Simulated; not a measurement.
# In4Ge4O14, r2SCAN: a self-consistent calculation at fixed positions

Program: an electronic-structure code (development build), plane waves with its own PAW datasets. The cell is disordered. It was generated, and needn't be a real material.

## Input

Lengths are in Å, energies in eV and positions fractional. Keys for the starting density, mixing and convergence are left out.

```yaml
crystal:
  lattice:
    - [6.251161, 0.11199, 1.217302]
    - [-0.636844, 8.216936, -0.65263]
    - [1.812838, -1.623308, 6.46065]
  atoms:
    - { symbol: In, position: [0.052942, 0.298207, 0.830078] }
    - { symbol: In, position: [0.110148, 0.053835, 0.046358] }
    - { symbol: In, position: [0.130575, 0.670499, 0.915705] }
    - { symbol: In, position: [0.581345, 0.736773, 0.263614] }
    - { symbol: Ge, position: [0.832846, 0.506208, 0.342743] }
    - { symbol: Ge, position: [0.580602, 0.016346, 0.664457] }
    - { symbol: Ge, position: [0.850698, 0.751107, 0.712224] }
    - { symbol: Ge, position: [0.121926, 0.877582, 0.358007] }
    - { symbol: O, position: [0.216374, 0.593213, 0.442079] }
    - { symbol: O, position: [0.575348, 0.297684, 0.924674] }
    - { symbol: O, position: [0.400967, 0.368345, 0.30749] }
    - { symbol: O, position: [0.512479, 0.282716, 0.624471] }
    - { symbol: O, position: [0.235072, 0.413724, 0.141662] }
    - { symbol: O, position: [0.455774, 0.495932, 0.888471] }
    - { symbol: O, position: [0.680635, 0.000192, 0.158128] }
    - { symbol: O, position: [0.665694, 0.245534, 0.292037] }
    - { symbol: O, position: [0.810964, 0.049657, 0.869098] }
    - { symbol: O, position: [0.476822, 0.869788, 0.016881] }
    - { symbol: O, position: [0.367079, 0.08121, 0.481963] }
    - { symbol: O, position: [0.777198, 0.520767, 0.861929] }
    - { symbol: O, position: [0.061128, 0.180766, 0.445217] }
    - { symbol: O, position: [0.482175, 0.128312, 0.091257] }
kpoints:
  mp_grid: { grid: [3, 3, 3], shift: [0.0, 0.0, 0.5] }
magnetization:
  spin_polarized: false
scf:
  occupations: { method: gaussian, width: 0.0994 }
  lower_state_search: "off"
hamiltonian:
  pseudopotentials: { kind: paw }
  xc: r2scan
basis:
  ecutwfc: 500
```

## Result

- Free energy: -47563.9758 eV per cell, -2161.9989 eV per atom (its zero depends on the PAW datasets)
- Energy extrapolated to zero smearing: -47563.9339 eV per cell
- Valence electrons: 192
- k-points at the start of the run: 14
- Spin: not polarised

Electrons near each atom are the smooth valence density's integral over a sphere (radii in Å: In 1.40, Ge 1.40, O 0.95). The spheres may overlap, only waves up to 11 Å⁻¹ are summed, and the values aren't ionic charges.

| Atom | Electrons |
|---|---|
| In 1 | 11.14 |
| In 2 | 11.24 |
| In 3 | 11.29 |
| In 4 | 11.21 |
| Ge 5 | 12.45 |
| Ge 6 | 12.42 |
| Ge 7 | 12.56 |
| Ge 8 | 12.50 |
| O 9 | 5.38 |
| O 10 | 5.26 |
| O 11 | 5.18 |
| O 12 | 5.25 |
| O 13 | 5.29 |
| O 14 | 5.28 |
| O 15 | 5.33 |
| O 16 | 5.28 |
| O 17 | 5.41 |
| O 18 | 5.42 |
| O 19 | 5.36 |
| O 20 | 5.39 |
| O 21 | 5.37 |
| O 22 | 5.27 |

Long-wave Fourier components of the smooth valence density, as its integral over the cell times exp(-iG·r), in electrons:

| h k l | d, Å | Re | Im |
|---|---|---|---|
| 0 1 0 | 7.785 | 9.09 | -1.98 |
| 0 0 1 | 5.878 | 10.2 | -5.47 |
| 1 0 0 | 5.725 | -2.02 | 4.93 |
| 0 1 -1 | 5.675 | -3.63 | -5.45 |
| 1 0 1 | 5.448 | -11.2 | 3.77 |
| 1 -1 1 | 5.037 | -2.70 | 12.5 |
| 1 1 0 | 4.800 | -13.4 | 10.8 |
| 1 -1 0 | 4.444 | -3.39 | -13.6 |
| 0 1 1 | 4.088 | 1.61 | -2.25 |
| 1 1 1 | 4.050 | -10.8 | -11.3 |
| 0 2 0 | 3.893 | 4.50 | -4.50 |
| 0 2 -1 | 3.888 | -4.36 | 6.51 |
| 1 -2 1 | 3.578 | -4.94 | -9.75 |
| 1 1 -1 | 3.456 | 23.2 | 12.4 |

This state isn't known to be the ground state.
